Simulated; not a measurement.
# Sr4Ru4Ge4, r2SCAN +U: a self-consistent calculation at fixed positions

Program: an electronic-structure code (development build), plane waves with its own PAW datasets. The cell is a known structure type with other elements put in, then strained and with its atoms displaced. It was generated, and needn't be a real material.

## Input

Lengths are in Å, energies in eV and positions fractional. Keys for the starting density, mixing and convergence are left out.

```yaml
crystal:
  lattice:
    - [5.760816, 0.017176, 0.009393]
    - [0.012519, 4.21953, 0.000693]
    - [0.018699, 0.001892, 11.196737]
  atoms:
    - { symbol: Sr, position: [0.115654, 0.236743, 0.354334] }
    - { symbol: Sr, position: [0.382587, 0.762577, 0.863711] }
    - { symbol: Sr, position: [0.619901, 0.256576, 0.143655] }
    - { symbol: Sr, position: [0.88031, 0.742377, 0.640915] }
    - { symbol: Ru, position: [0.105854, 0.261344, 0.044894] }
    - { symbol: Ru, position: [0.402783, 0.742539, 0.546555] }
    - { symbol: Ru, position: [0.603587, 0.255753, 0.459867] }
    - { symbol: Ru, position: [0.901185, 0.75267, 0.952632] }
    - { symbol: Ge, position: [0.359555, 0.2537, 0.628188] }
    - { symbol: Ge, position: [0.129808, 0.750412, 0.122532] }
    - { symbol: Ge, position: [0.868215, 0.237433, 0.872997] }
    - { symbol: Ge, position: [0.62097, 0.745229, 0.376691] }
kpoints:
  mp_grid: { grid: [3, 4, 2], shift: [0.0, 0.0, 0.0] }
magnetization:
  spin_polarized: false
scf:
  occupations: { method: fermi_dirac, width: 0.0536 }
  lower_state_search: "off"
hamiltonian:
  pseudopotentials: { kind: paw }
  xc: r2scan
  hubbard:
    projectors: all-electron-ortho-atomic
    sites: [{ species: Ru, l: d, u_eff: 1.63 }]
basis:
  ecutwfc: 500
```

## Result

- Free energy: -54992.0785 eV per cell, -4582.6732 eV per atom (its zero depends on the PAW datasets)
- Energy extrapolated to zero smearing: -54992.0571 eV per cell
- Valence electrons: 160
- k-points at the start of the run: 14
- Spin: not polarised

Electrons near each atom are the smooth valence density's integral over a sphere (radii in Å: Sr 1.40, Ru 1.40, Ge 1.40). The spheres may overlap, only waves up to 11 Å⁻¹ are summed, and the values aren't ionic charges.

| Atom | Electrons |
|---|---|
| Sr 1 | 8.05 |
| Sr 2 | 8.08 |
| Sr 3 | 8.06 |
| Sr 4 | 8.07 |
| Ru 5 | 15.62 |
| Ru 6 | 15.66 |
| Ru 7 | 15.61 |
| Ru 8 | 15.65 |
| Ge 9 | 13.48 |
| Ge 10 | 13.58 |
| Ge 11 | 13.51 |
| Ge 12 | 13.57 |

Eigenvalues of the Hubbard occupation matrices (for one spin):

- Ru 5 4d: 0.68 0.73 0.81 0.82 0.89
- Ru 6 4d: 0.66 0.72 0.80 0.82 0.89
- Ru 7 4d: 0.67 0.73 0.80 0.81 0.89
- Ru 8 4d: 0.67 0.72 0.80 0.83 0.89

Long-wave Fourier components of the smooth valence density, as its integral over the cell times exp(-iG·r), in electrons:

| h k l | d, Å | Re | Im |
|---|---|---|---|
| 0 0 1 | 11.197 | 0.28 | 0.96 |
| 1 0 0 | 5.761 | -0.11 | -0.74 |
| 0 0 2 | 5.598 | 40.3 | -0.57 |
| 1 0 1 | 5.129 | 50.9 | -0.58 |
| 1 0 -1 | 5.116 | 51.6 | -1.27 |
| 0 1 0 | 4.220 | -0.92 | 0.08 |
| 1 0 2 | 4.021 | -32.6 | 0.04 |
| 1 0 -2 | 4.008 | 31.2 | 0.01 |
| 0 1 1 | 3.949 | 0.50 | 1.00 |
| 0 1 -1 | 3.948 | 2.35 | -0.66 |
| 0 0 3 | 3.732 | -0.27 | 1.10 |
| 1 1 0 | 3.414 | 1.07 | -0.57 |
| 1 -1 0 | 3.394 | 1.36 | 1.18 |
| 0 1 2 | 3.370 | -2.14 | 4.01 |

This state isn't known to be the ground state.
